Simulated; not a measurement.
# O4Sm4Te2, PBE: a self-consistent calculation at fixed positions

Program: an electronic-structure code (development build), plane waves with its own PAW datasets. The cell is strained, with displaced atoms. It was generated, and needn't be a real material.

## Input

Lengths are in Å, energies in eV and positions fractional. Keys for the starting density, mixing and convergence are left out.

```yaml
crystal:
  lattice:
    - [-0.01288, 7.973982, 0.182584]
    - [4.051902, -0.00644, 0.008398]
    - [2.009442, 1.845801, -6.323603]
  atoms:
    - { symbol: O, position: [0.109916, 0.724355, 0.503561] }
    - { symbol: O, position: [0.61677, 0.780461, 0.490114] }
    - { symbol: O, position: [0.365002, 0.260466, 0.494667] }
    - { symbol: O, position: [0.866218, 0.262149, 0.492187] }
    - { symbol: Sm, position: [0.179776, 0.354393, 0.307414] }
    - { symbol: Sm, position: [0.691421, 0.358416, 0.317108] }
    - { symbol: Sm, position: [0.348767, 0.666965, 0.65242] }
    - { symbol: Sm, position: [0.850204, 0.719597, 0.669697] }
    - { symbol: Te, position: [0.006559, 0.999123, 0.000436] }
    - { symbol: Te, position: [0.512137, 0.972897, 0.985027] }
kpoints:
  mp_grid: { grid: [3, 5, 3], shift: [0.5, 0.5, 0.5] }
magnetization:
  spin_polarized: false
scf:
  occupations: { method: fermi_dirac }
  lower_state_search: "off"
hamiltonian:
  pseudopotentials: { kind: paw }
  xc: pbe
basis:
  ecutwfc: 420
```

## Result

- Free energy: -49207.1233 eV per cell, -4920.7123 eV per atom (its zero depends on the PAW datasets)
- Energy extrapolated to zero smearing: -49205.6702 eV per cell
- Valence electrons: 120
- k-points at the start of the run: 23
- Spin: not polarised

Electrons near each atom are the smooth valence density's integral over a sphere (radii in Å: O 0.95, Sm 1.40, Te 1.40). The spheres may overlap, only waves up to 11 Å⁻¹ are summed, and the values aren't ionic charges.

| Atom | Electrons |
|---|---|
| O 1 | 5.71 |
| O 2 | 5.70 |
| O 3 | 5.71 |
| O 4 | 5.76 |
| Sm 5 | 13.78 |
| Sm 6 | 13.89 |
| Sm 7 | 13.86 |
| Sm 8 | 13.87 |
| Te 9 | 14.16 |
| Te 10 | 14.14 |

Long-wave Fourier components of the smooth valence density, as its integral over the cell times exp(-iG·r), in electrons:

| h k l | d, Å | Re | Im |
|---|---|---|---|
| 1 0 0 | 7.705 | 1.27 | 1.01 |
| 0 0 1 | 6.368 | -19.4 | -1.51 |
| 1 0 1 | 5.683 | 0.31 | -0.90 |
| 1 0 -1 | 4.384 | 0.58 | 1.73 |
| 0 1 0 | 3.866 | 1.62 | 4.89 |
| 0 1 1 | 3.856 | -0.25 | 5.21 |
| 2 0 0 | 3.853 | 1.66 | 2.18 |
| 2 0 1 | 3.754 | 0.62 | 1.31 |
| 1 -1 0 | 3.572 | 1.41 | 5.15 |
| 1 1 1 | 3.559 | -4.17 | -3.77 |
| 1 1 0 | 3.349 | -0.86 | 2.08 |
| 1 -1 -1 | 3.348 | 1.50 | -1.73 |
| 1 0 2 | 3.255 | -3.98 | -2.35 |
| 0 0 2 | 3.184 | 17.4 | -0.57 |

This state isn't known to be the ground state.
